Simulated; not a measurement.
# S5In2Zn2, PBE0: a self-consistent calculation at fixed positions

Program: an electronic-structure code (development build), plane waves with its own PAW datasets. The cell is strained, with displaced atoms. It was generated, and needn't be a real material.

## Input

Lengths are in Å, energies in eV and positions fractional. Keys for the starting density, mixing and convergence are left out.

```yaml
crystal:
  lattice:
    - [3.814167, -0.021247, 0.008915]
    - [-1.925484, 3.275325, -0.010099]
    - [-1.877504, 1.072761, 15.002954]
  atoms:
    - { symbol: S, position: [0.638236, 0.407422, 0.82373] }
    - { symbol: S, position: [0.468851, 0.513624, 0.41329] }
    - { symbol: S, position: [0.796422, 0.285886, 0.237612] }
    - { symbol: S, position: [0.02991, 0.942864, 0.016332] }
    - { symbol: S, position: [0.908454, 0.119303, 0.602372] }
    - { symbol: In, position: [0.103636, 0.941729, 0.306321] }
    - { symbol: In, position: [0.921565, 0.093813, 0.758895] }
    - { symbol: Zn, position: [0.612185, 0.314521, 0.06631] }
    - { symbol: Zn, position: [0.534806, 0.516525, 0.567249] }
kpoints:
  mp_grid: { grid: [3, 3, 1], shift: [0, 0, 0] }
magnetization:
  spin_polarized: false
scf:
  occupations: { method: fermi_dirac, width: 0.0106 }
hamiltonian:
  pseudopotentials: { kind: paw }
  xc: pbe0
basis:
  ecutwfc: 420
```

## Result

The hybrid ran on the mesh above. Its free energy and density were then corrected to a 6×6×2 mesh, by adding the change that a PBE run showed between the two meshes.

- Free energy: -22358.0033 eV per cell, -2484.2226 eV per atom (its zero depends on the PAW datasets)
- Valence electrons: 80
- k-points at the start of the run: 5
- Spin: not polarised

Electrons near each atom are the smooth valence density's integral over a sphere (radii in Å: S 1.32, In 1.40, Zn 1.40). The spheres may overlap, only waves up to 11 Å⁻¹ are summed, and the values aren't ionic charges.

| Atom | Electrons |
|---|---|
| S 1 | 5.46 |
| S 2 | 5.41 |
| S 3 | 5.58 |
| S 4 | 5.58 |
| S 5 | 5.70 |
| In 6 | 11.60 |
| In 7 | 11.74 |
| Zn 8 | 11.61 |
| Zn 9 | 11.78 |

Long-wave Fourier components of the smooth valence density, as its integral over the cell times exp(-iG·r), in electrons:

| h k l | d, Å | Re | Im |
|---|---|---|---|
| 0 0 1 | 15.009 | -4.36 | -0.01 |
| 0 0 2 | 7.505 | -4.46 | -5.69 |
| 0 0 3 | 5.003 | 8.37 | -3.36 |
| 0 0 4 | 3.752 | 8.75 | -31.8 |
| 1 -1 -1 | 3.299 | 2.93 | -16.6 |
| 1 -1 0 | 3.277 | 17.8 | -9.79 |
| 1 0 0 | 3.269 | -0.16 | 12.3 |
| 0 1 0 | 3.257 | 0.91 | -14.1 |
| 1 0 -1 | 3.242 | 10.0 | 4.75 |
| 0 1 1 | 3.229 | 8.64 | -9.37 |
| 1 -1 -2 | 3.170 | 3.04 | -7.31 |
| 1 0 1 | 3.149 | -4.65 | 5.41 |
| 0 1 -1 | 3.138 | 1.53 | -6.22 |
| 1 -1 1 | 3.112 | -26.5 | -3.14 |

This state isn't known to be the ground state.
